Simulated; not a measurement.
# I2CH2, a composed functional: a self-consistent calculation at fixed positions

Program: an electronic-structure code (development build), plane waves with its own PAW datasets. The cell matches entry 2100677 of the Crystallography Open Database, at 1.021 times its volume per atom.

## Input

Lengths are in Å, energies in eV and positions fractional. Keys for the starting density, mixing and convergence are left out.

```yaml
crystal:
  lattice:
    - [-3.681593, 0.0, 2.389602]
    - [3.681593, 0.0, 2.389602]
    - [0.0, 6.582042, 2.389602]
  atoms:
    - { symbol: I, position: [0.10695, 0.10695, 0.272] }
    - { symbol: I, position: [0.37895, 0.37895, 0.728] }
    - { symbol: C, position: [0.99625, 0.99625, 0.0] }
    - { symbol: H, position: [0.76067, 0.98633, 0.0] }
    - { symbol: H, position: [0.98633, 0.76067, 0.0] }
kpoints:
  mp_grid: { grid: [5, 5, 3], shift: [0.5, 0.5, 0.5] }
magnetization:
  spin_polarized: false
scf:
  occupations: { method: fermi_dirac }
  lower_state_search: "off"
hamiltonian:
  pseudopotentials: { kind: paw }
  xc:
    exchange: { pbe: { weight: 1.0, kappa: 0.722, mu: 0.2398 } }
    correlation: lda
basis:
  ecutwfc: 420
```

## Result

- Free energy: -15468.8975 eV per cell, -3093.7795 eV per atom (its zero depends on the PAW datasets)
- Energy extrapolated to zero smearing: -15468.8975 eV per cell
- Valence electrons: 40
- k-points at the start of the run: 24
- Spin: not polarised

Electrons near each atom are the smooth valence density's integral over a sphere (radii in Å: I 1.40, C 1.06, H 0.66). The spheres may overlap, only waves up to 11 Å⁻¹ are summed, and the values aren't ionic charges.

| Atom | Electrons |
|---|---|
| I 1 | 15.13 |
| I 2 | 15.13 |
| C 3 | 4.34 |
| H 4 | 0.98 |
| H 5 | 0.98 |

Long-wave Fourier components of the smooth valence density, as its integral over the cell times exp(-iG·r), in electrons:

| h k l | d, Å | Re | Im |
|---|---|---|---|
| 0 0 1 | 6.582 | 1.16 | 0.00 |
| 0 1 0 | 3.835 | 4.31 | -14.9 |
| 0 1 1 | 3.835 | 4.31 | -14.9 |
| 1 0 0 | 3.835 | 4.31 | -14.9 |
| 1 0 1 | 3.835 | 4.31 | -14.9 |
| 1 -1 0 | 3.682 | 26.4 | 0.00 |
| 0 0 2 | 3.291 | -17.3 | 0.00 |
| 1 -1 1 | 3.213 | -0.10 | 0.00 |
| 1 -1 -1 | 3.213 | -0.10 | 0.00 |
| 0 1 2 | 2.960 | 2.20 | 17.6 |
| 0 1 -1 | 2.960 | 2.20 | 17.6 |
| 1 0 2 | 2.960 | 2.20 | 17.6 |
| 1 0 -1 | 2.960 | 2.20 | 17.6 |
| 1 -1 2 | 2.454 | -14.0 | 0.00 |

This state isn't known to be the ground state.
